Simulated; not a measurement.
# SrGaHSi, HSE06 with spin-orbit coupling: a self-consistent calculation at fixed positions

Program: an electronic-structure code (development build), plane waves with its own PAW datasets. The cell is a known structure type with other elements put in, at an estimated volume. It was generated, and needn't be a real material.

## Input

Lengths are in Å, energies in eV and positions fractional. Keys for the starting density, mixing and convergence are left out.

```yaml
crystal:
  lattice:
    - [4.239069, 0.0, 0.0]
    - [-2.119535, 3.671146, 0.0]
    - [0.0, 0.0, 4.908844]
  atoms:
    - { symbol: Sr, position: [0.0, 0.0, 0.0] }
    - { symbol: Ga, position: [0.3333, 0.6667, 0.4521] }
    - { symbol: H, position: [0.6667, 0.3333, 0.9366] }
    - { symbol: Si, position: [0.6667, 0.3333, 0.6006] }
kpoints:
  mp_grid: { grid: [3, 3, 2], shift: [0, 0, 0] }
magnetization:
  noncollinear: true
  spin_orbit: true
scf:
  occupations: { method: gaussian, width: 0.0833 }
hamiltonian:
  pseudopotentials: { kind: paw_fr }
  xc: hse06
basis:
  ecutwfc: 420
```

## Result

The hybrid ran on the mesh above. Its free energy and density were then corrected to a 5×5×4 mesh, by adding the change that a PBE run showed between the two meshes.

- Free energy: -7982.3361 eV per cell, -1995.5840 eV per atom (its zero depends on the PAW datasets)
- Valence electrons: 28
- k-points at the start of the run: 8
- Spin: spinor wavefunctions, with every site's spin moment under 0.01 μB

Electrons near each atom are the smooth valence density's integral over a sphere (radii in Å: Sr 1.40, Ga 1.40, H 0.66, Si 1.40). The spheres may overlap, only waves up to 11 Å⁻¹ are summed, and the values aren't ionic charges.

| Atom | Electrons |
|---|---|
| Sr 1 | 8.06 |
| Ga 2 | 12.13 |
| H 3 | 0.70 |
| Si 4 | 3.41 |

Long-wave Fourier components of the smooth valence density, as its integral over the cell times exp(-iG·r), in electrons:

| h k l | d, Å | Re | Im |
|---|---|---|---|
| 0 0 1 | 4.909 | -4.76 | -1.50 |
| 0 1 0 | 3.671 | -0.65 | 6.63 |
| 1 0 0 | 3.671 | -0.65 | -6.63 |
| 1 -1 0 | 3.671 | -0.65 | 6.63 |
| 0 1 1 | 2.940 | 12.0 | -6.34 |
| 0 1 -1 | 2.940 | 5.74 | -8.21 |
| 1 0 1 | 2.940 | 5.74 | 8.21 |
| 1 0 -1 | 2.940 | 12.0 | 6.34 |
| 1 -1 1 | 2.940 | 12.0 | -6.33 |
| 1 -1 -1 | 2.940 | 5.75 | -8.21 |
| 0 0 2 | 2.454 | 10.6 | 4.44 |
| 1 1 0 | 2.119 | 10.4 | 0.00 |
| 1 -2 0 | 2.119 | 10.4 | 0.00 |
| 2 -1 0 | 2.119 | 10.4 | 0.00 |

This state isn't known to be the ground state.
